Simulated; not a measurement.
# Sb4Yb4Pd4, a composed functional: a self-consistent calculation at fixed positions

Program: an electronic-structure code (development build), plane waves with its own PAW datasets. The cell is strained, with displaced atoms. It was generated, and needn't be a real material.

## Input

Lengths are in Å, energies in eV and positions fractional. Keys for the starting density, mixing and convergence are left out.

```yaml
crystal:
  lattice:
    - [7.337964, 0.212313, -0.058856]
    - [0.1341, 4.690182, -0.00333]
    - [-0.063706, -0.005707, 8.111754]
  atoms:
    - { symbol: Sb, position: [0.317696, 0.265231, 0.414111] }
    - { symbol: Sb, position: [0.214706, 0.747847, 0.91376] }
    - { symbol: Sb, position: [0.828094, 0.208884, 0.10547] }
    - { symbol: Sb, position: [0.686221, 0.752229, 0.587518] }
    - { symbol: Yb, position: [0.991492, 0.293381, 0.679375] }
    - { symbol: Yb, position: [0.471713, 0.741412, 0.194616] }
    - { symbol: Yb, position: [0.4902, 0.234742, 0.80839] }
    - { symbol: Yb, position: [0.985374, 0.738514, 0.280866] }
    - { symbol: Pd, position: [0.180755, 0.278166, 0.0645] }
    - { symbol: Pd, position: [0.353358, 0.768425, 0.590681] }
    - { symbol: Pd, position: [0.701303, 0.253409, 0.427421] }
    - { symbol: Pd, position: [0.804164, 0.759559, 0.926282] }
kpoints:
  mp_grid: { grid: [3, 4, 3], shift: [0.5, 0.5, 0.5] }
magnetization:
  spin_polarized: false
scf:
  occupations: { method: gaussian, width: 0.1062 }
  lower_state_search: standard
hamiltonian:
  pseudopotentials: { kind: paw }
  xc: { exchange: r2scan, correlation: pbe }
basis:
  ecutwfc: 500
```

## Result

- Free energy: -109161.1662 eV per cell, -9096.7638 eV per atom (its zero depends on the PAW datasets)
- Energy extrapolated to zero smearing: -109161.1332 eV per cell
- Valence electrons: 228
- k-points at the start of the run: 18
- Spin: not polarised

Electrons near each atom are the smooth valence density's integral over a sphere (radii in Å: Sb 1.40, Yb 1.40, Pd 1.40). The spheres may overlap, only waves up to 11 Å⁻¹ are summed, and the values aren't ionic charges.

| Atom | Electrons |
|---|---|
| Sb 1 | 13.21 |
| Sb 2 | 13.29 |
| Sb 3 | 13.31 |
| Sb 4 | 13.34 |
| Yb 5 | 21.97 |
| Yb 6 | 22.00 |
| Yb 7 | 21.99 |
| Yb 8 | 22.04 |
| Pd 9 | 17.44 |
| Pd 10 | 17.47 |
| Pd 11 | 17.38 |
| Pd 12 | 17.31 |

Long-wave Fourier components of the smooth valence density, as its integral over the cell times exp(-iG·r), in electrons:

| h k l | d, Å | Re | Im |
|---|---|---|---|
| 0 0 1 | 8.111 | 2.12 | -0.60 |
| 1 0 0 | 7.328 | -3.76 | 0.04 |
| 1 0 -1 | 5.481 | 10.2 | 0.02 |
| 1 0 1 | 5.395 | 12.0 | -14.3 |
| 0 1 0 | 4.684 | -4.44 | 1.30 |
| 0 1 -1 | 4.058 | -18.5 | 5.15 |
| 0 0 2 | 4.056 | -7.64 | -8.65 |
| 0 1 1 | 4.055 | 24.4 | 6.32 |
| 1 1 0 | 4.054 | -7.14 | -2.09 |
| 1 -1 0 | 3.848 | -7.31 | 11.5 |
| 2 0 0 | 3.664 | 8.40 | 21.9 |
| 1 1 -1 | 3.640 | -12.7 | 19.2 |
| 1 1 1 | 3.613 | -2.39 | 0.14 |
| 1 0 -2 | 3.572 | 3.47 | 8.19 |

This state isn't known to be the ground state.
